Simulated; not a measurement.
# Sr4Sb4Li4, a composed functional: a self-consistent calculation at fixed positions

Program: an electronic-structure code (development build), plane waves with its own PAW datasets. The cell is a crystal's, with a point defect. It was generated, and needn't be a real material.

## Input

Lengths are in Å, energies in eV and positions fractional. Keys for the starting density, mixing and convergence are left out.

```yaml
crystal:
  lattice:
    - [7.888917, -0.018868, -0.091624]
    - [-0.011298, 4.802262, 0.023359]
    - [-0.096306, 0.041004, 8.5126]
  atoms:
    - { symbol: Sr, position: [0.964053, 0.307607, 0.274051] }
    - { symbol: Sr, position: [0.499049, 0.738438, 0.807755] }
    - { symbol: Sr, position: [0.471119, 0.252401, 0.207372] }
    - { symbol: Sb, position: [0.035642, 0.80908, 0.665234] }
    - { symbol: Li, position: [0.334258, 0.799416, 0.429398] }
    - { symbol: Li, position: [0.171982, 0.24597, 0.963315] }
    - { symbol: Li, position: [0.807824, 0.779553, 0.108634] }
    - { symbol: Li, position: [0.694143, 0.212424, 0.601078] }
    - { symbol: Sb, position: [0.259896, 0.281041, 0.601824] }
    - { symbol: Sb, position: [0.272967, 0.720355, 0.086657] }
    - { symbol: Sr, position: [0.769228, 0.172764, 0.925767] }
    - { symbol: Sb, position: [0.68691, 0.723491, 0.394989] }
kpoints:
  mp_grid: { grid: [3, 4, 2], shift: [0.0, 0.5, 0.0] }
magnetization:
  spin_polarized: false
scf:
  occupations: { method: cold, width: 0.0836 }
  lower_state_search: "off"
hamiltonian:
  pseudopotentials: { kind: paw }
  xc: { exchange: r2scan, correlation: pbesol }
basis:
  ecutwfc: 500
```

## Result

- Free energy: -41105.6305 eV per cell, -3425.4692 eV per atom (its zero depends on the PAW datasets)
- Energy extrapolated to zero smearing: -41105.6323 eV per cell
- Valence electrons: 112
- k-points at the start of the run: 12
- Spin: not polarised

Electrons near each atom are the smooth valence density's integral over a sphere (radii in Å: Sr 1.40, Sb 1.40, Li 1.40). The spheres may overlap, only waves up to 11 Å⁻¹ are summed, and the values aren't ionic charges.

| Atom | Electrons |
|---|---|
| Sr 1 | 8.05 |
| Sr 2 | 8.12 |
| Sr 3 | 8.14 |
| Sb 4 | 13.00 |
| Li 5 | 2.66 |
| Li 6 | 2.67 |
| Li 7 | 2.87 |
| Li 8 | 2.56 |
| Sb 9 | 13.12 |
| Sb 10 | 13.32 |
| Sr 11 | 8.18 |
| Sb 12 | 13.22 |

Long-wave Fourier components of the smooth valence density, as the integral over the cell of the density times exp(-iG·r), in electrons:

| h k l | d, Å | Re | Im |
|---|---|---|---|
| 0 0 1 | 8.511 | -5.20 | -1.18 |
| 1 0 0 | 7.887 | -2.58 | -8.46 |
| 1 0 -1 | 5.852 | -12.2 | -9.78 |
| 1 0 1 | 5.720 | 2.71 | 4.48 |
| 0 1 0 | 4.802 | -0.38 | 10.6 |
| 0 0 2 | 4.255 | -2.19 | -13.3 |
| 0 1 1 | 4.199 | 0.28 | 7.78 |
| 0 1 -1 | 4.165 | 2.43 | -7.19 |
| 1 -1 0 | 4.110 | 5.94 | 6.21 |
| 1 1 0 | 4.093 | 1.05 | 2.15 |
| 2 0 0 | 3.944 | -13.4 | -1.53 |
| 1 0 -2 | 3.781 | 28.2 | 7.05 |
| 1 -1 -1 | 3.731 | -25.8 | 2.76 |
| 1 0 2 | 3.710 | -32.4 | -12.9 |

This state isn't known to be the ground state.
